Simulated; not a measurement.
# Ti2Li2P2, a composed functional: a self-consistent calculation at fixed positions

Program: an electronic-structure code (development build), plane waves with its own PAW datasets. The cell is a known structure type with other elements put in, at an estimated volume. It was generated, and needn't be a real material.

## Input

Lengths are in Å, energies in eV and positions fractional. Keys for the starting density, mixing and convergence are left out.

```yaml
crystal:
  lattice:
    - [3.772788, 0.0, 0.0]
    - [0.0, 3.772788, 0.0]
    - [0.0, 0.0, 6.291804]
  atoms:
    - { symbol: Ti, position: [0.0, 0.0, 0.0] }
    - { symbol: Ti, position: [0.5, 0.5, 0.0] }
    - { symbol: Li, position: [0.5, 0.0, 0.659] }
    - { symbol: Li, position: [0.0, 0.5, 0.341] }
    - { symbol: P, position: [0.5, 0.0, 0.219] }
    - { symbol: P, position: [0.0, 0.5, 0.781] }
kpoints:
  mp_grid: { grid: [3, 3, 2], shift: [0, 0, 0] }
magnetization:
  spin_polarized: false
scf:
  occupations: { method: fermi_dirac }
hamiltonian:
  pseudopotentials: { kind: paw }
  xc: { exchange: pbe, correlation: pbe, exx: { coeff: 0.323 } }
basis:
  ecutwfc: 420
```

## Result

The hybrid ran on the mesh above. Its free energy and density were then corrected to a 5×5×3 mesh, by adding the change that a PBE run showed between the two meshes.

- Free energy: -6925.1362 eV per cell, -1154.1894 eV per atom (its zero depends on the PAW datasets)
- Valence electrons: 40
- k-points at the start of the run: 6
- Spin: not polarised

Electrons near each atom are the smooth valence density's integral over a sphere (radii in Å: Ti 1.40, Li 1.40, P 1.39). The spheres may overlap, only waves up to 11 Å⁻¹ are summed, and the values aren't ionic charges.

| Atom | Electrons |
|---|---|
| Ti 1 | 11.58 |
| Ti 2 | 11.58 |
| Li 3 | 2.78 |
| Li 4 | 2.78 |
| P 5 | 5.05 |
| P 6 | 5.05 |

Long-wave Fourier components of the smooth valence density, as its integral over the cell times exp(-iG·r), in electrons:

| h k l | d, Å | Re | Im |
|---|---|---|---|
| 0 0 1 | 6.292 | 19.9 | 0.00 |
| 0 1 1 | 3.236 | 0.00 | -0.87 |
| 0 1 -1 | 3.236 | 0.00 | 0.87 |
| 1 0 1 | 3.236 | 0.00 | 0.87 |
| 1 0 -1 | 3.236 | 0.00 | -0.87 |
| 0 0 2 | 3.146 | 9.91 | 0.00 |
| 1 1 0 | 2.668 | 6.82 | 0.00 |
| 1 -1 0 | 2.668 | 6.82 | 0.00 |
| 1 1 1 | 2.456 | 13.3 | 0.00 |
| 1 1 -1 | 2.456 | 13.3 | 0.00 |
| 1 -1 1 | 2.456 | 13.3 | 0.00 |
| 1 -1 -1 | 2.456 | 13.3 | 0.00 |
| 0 1 2 | 2.416 | 0.00 | -3.83 |
| 0 1 -2 | 2.416 | 0.00 | 3.83 |

This state isn't known to be the ground state.
